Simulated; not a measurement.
# Sn4P4Li3Sb3, r2SCAN: a self-consistent calculation at fixed positions

Program: an electronic-structure code (development build), plane waves with its own PAW datasets. The cell is a stack of two films. It was generated, and needn't be a real material.

## Input

Lengths are in Å, energies in eV and positions fractional. Keys for the starting density, mixing and convergence are left out.

```yaml
crystal:
  lattice:
    - [3.965706, 0.071283, -0.206535]
    - [-1.921908, -3.621949, 0.134344]
    - [-1.215114, -0.252033, 21.85315]
  atoms:
    - { symbol: Sn, position: [0.009294, 0.880641, 0.044558] }
    - { symbol: Sn, position: [0.305663, 0.441516, 0.179567] }
    - { symbol: Sn, position: [0.621989, 0.056587, 0.326824] }
    - { symbol: Sn, position: [0.92292, 0.647525, 0.468525] }
    - { symbol: P, position: [0.727262, 0.257286, 0.094958] }
    - { symbol: P, position: [0.023578, 0.848698, 0.241813] }
    - { symbol: P, position: [0.286629, 0.453004, 0.386029] }
    - { symbol: P, position: [0.620788, 0.031398, 0.524724] }
    - { symbol: Li, position: [0.557969, 0.519022, 0.680081] }
    - { symbol: Li, position: [0.256331, 0.858871, 0.817756] }
    - { symbol: Li, position: [0.030057, 0.251461, 0.961926] }
    - { symbol: Sb, position: [0.173127, 0.873752, 0.619529] }
    - { symbol: Sb, position: [0.897531, 0.228017, 0.746243] }
    - { symbol: Sb, position: [0.603904, 0.561944, 0.886597] }
kpoints:
  mp_grid: { grid: [5, 5, 1], shift: [0.0, 0.0, 0.5] }
magnetization:
  spin_polarized: false
scf:
  occupations: { method: fermi_dirac, width: 0.1234 }
  lower_state_search: "off"
hamiltonian:
  pseudopotentials: { kind: paw }
  xc: r2scan
basis:
  ecutwfc: 500
```

## Result

- Free energy: -47302.8280 eV per cell, -3378.7734 eV per atom (its zero depends on the PAW datasets)
- Energy extrapolated to zero smearing: -47302.6811 eV per cell
- Valence electrons: 130
- k-points at the start of the run: 13
- Spin: not polarised

Electrons near each atom are the smooth valence density's integral over a sphere (radii in Å: Sn 1.40, P 1.39, Li 1.40, Sb 1.40). The spheres may overlap, only waves up to 11 Å⁻¹ are summed, and the values aren't ionic charges.

| Atom | Electrons |
|---|---|
| Sn 1 | 12.37 |
| Sn 2 | 12.24 |
| Sn 3 | 12.22 |
| Sn 4 | 12.25 |
| P 5 | 4.60 |
| P 6 | 4.48 |
| P 7 | 4.53 |
| P 8 | 4.45 |
| Li 9 | 3.03 |
| Li 10 | 2.84 |
| Li 11 | 2.92 |
| Sb 12 | 12.99 |
| Sb 13 | 13.03 |
| Sb 14 | 13.03 |

Long-wave Fourier components of the smooth valence density, as its integral over the cell times exp(-iG·r), in electrons:

| h k l | d, Å | Re | Im |
|---|---|---|---|
| 0 0 1 | 21.757 | -2.13 | -0.68 |
| 0 0 2 | 10.879 | -2.73 | -2.39 |
| 0 0 3 | 7.253 | -0.53 | -4.58 |
| 0 0 4 | 5.439 | -4.09 | 0.58 |
| 0 0 5 | 4.351 | -5.75 | -5.29 |
| 0 0 6 | 3.626 | 3.01 | -5.25 |
| 0 1 0 | 3.586 | 0.99 | 6.32 |
| 0 1 1 | 3.550 | -8.10 | -6.20 |
| 0 1 -1 | 3.528 | -6.09 | -4.79 |
| 1 -1 -1 | 3.471 | 16.4 | 7.32 |
| 1 0 -1 | 3.463 | 2.62 | -6.94 |
| 1 0 0 | 3.460 | 11.8 | 4.28 |
| 1 -1 0 | 3.458 | 3.00 | -7.43 |
| 0 1 2 | 3.426 | 1.67 | 11.8 |

This state isn't known to be the ground state.
